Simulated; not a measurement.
# Yb2Ni2Al4, BLYP with spin-orbit coupling: a self-consistent calculation at fixed positions

Program: an electronic-structure code (development build), plane waves with its own PAW datasets. The cell is strained, with displaced atoms. It was generated, and needn't be a real material.

## Input

Lengths are in Å, energies in eV and positions fractional. Keys for the starting density, mixing and convergence are left out.

```yaml
crystal:
  lattice:
    - [3.974992, 0.025509, -0.000785]
    - [1.956278, -4.90483, -0.018597]
    - [0.001326, -0.025124, -6.919974]
  atoms:
    - { symbol: Yb, position: [0.402988, 0.131077, 0.749555] }
    - { symbol: Yb, position: [0.532391, 0.893453, 0.263442] }
    - { symbol: Ni, position: [0.716669, 0.574758, 0.728903] }
    - { symbol: Ni, position: [0.285305, 0.414171, 0.261935] }
    - { symbol: Al, position: [0.171955, 0.716133, 0.935419] }
    - { symbol: Al, position: [0.845157, 0.310404, 0.455031] }
    - { symbol: Al, position: [0.838611, 0.298418, 0.042131] }
    - { symbol: Al, position: [0.161936, 0.69682, 0.551672] }
kpoints:
  mp_grid: { grid: [5, 4, 3], shift: [0.5, 0.5, 0.0] }
magnetization:
  noncollinear: true
  spin_orbit: true
scf:
  occupations: { method: fermi_dirac, width: 0.0986 }
hamiltonian:
  pseudopotentials: { kind: paw_fr }
  xc: blyp
basis:
  ecutwfc: 420
```

## Result

- Free energy: -41532.4087 eV per cell, -5191.5511 eV per atom (its zero depends on the PAW datasets)
- Energy extrapolated to zero smearing: -41532.2260 eV per cell
- Valence electrons: 96
- k-points at the start of the run: 30
- Spin: spinor wavefunctions, with every site's spin moment under 0.01 μB

Electrons near each atom are the smooth valence density's integral over a sphere (radii in Å: Yb 1.40, Ni 1.38, Al 1.40). The spheres may overlap, only waves up to 11 Å⁻¹ are summed, and the values aren't ionic charges.

| Atom | Electrons |
|---|---|
| Yb 1 | 22.19 |
| Yb 2 | 22.18 |
| Ni 3 | 18.04 |
| Ni 4 | 17.93 |
| Al 5 | 2.23 |
| Al 6 | 2.41 |
| Al 7 | 2.22 |
| Al 8 | 2.42 |

Long-wave Fourier components of the smooth valence density, as its integral over the cell times exp(-iG·r), in electrons:

| h k l | d, Å | Re | Im |
|---|---|---|---|
| 0 0 1 | 6.920 | -5.52 | 0.39 |
| 0 1 0 | 4.917 | -0.53 | -3.23 |
| 0 1 1 | 4.022 | 11.2 | -3.72 |
| 0 1 -1 | 3.994 | -7.64 | 1.05 |
| 1 0 0 | 3.702 | -37.1 | -6.86 |
| 1 1 0 | 3.669 | -39.9 | -4.80 |
| 0 0 2 | 3.460 | -60.9 | 1.40 |
| 1 0 -1 | 3.267 | 15.6 | -3.99 |
| 1 0 1 | 3.261 | -11.5 | 1.88 |
| 1 1 1 | 3.246 | 17.4 | 0.83 |
| 1 1 -1 | 3.237 | -12.8 | 1.94 |
| 0 1 2 | 2.840 | 0.15 | 6.26 |
| 0 1 -2 | 2.820 | -1.50 | -0.63 |
| 1 -1 0 | 2.545 | 4.19 | -3.96 |

This state isn't known to be the ground state.
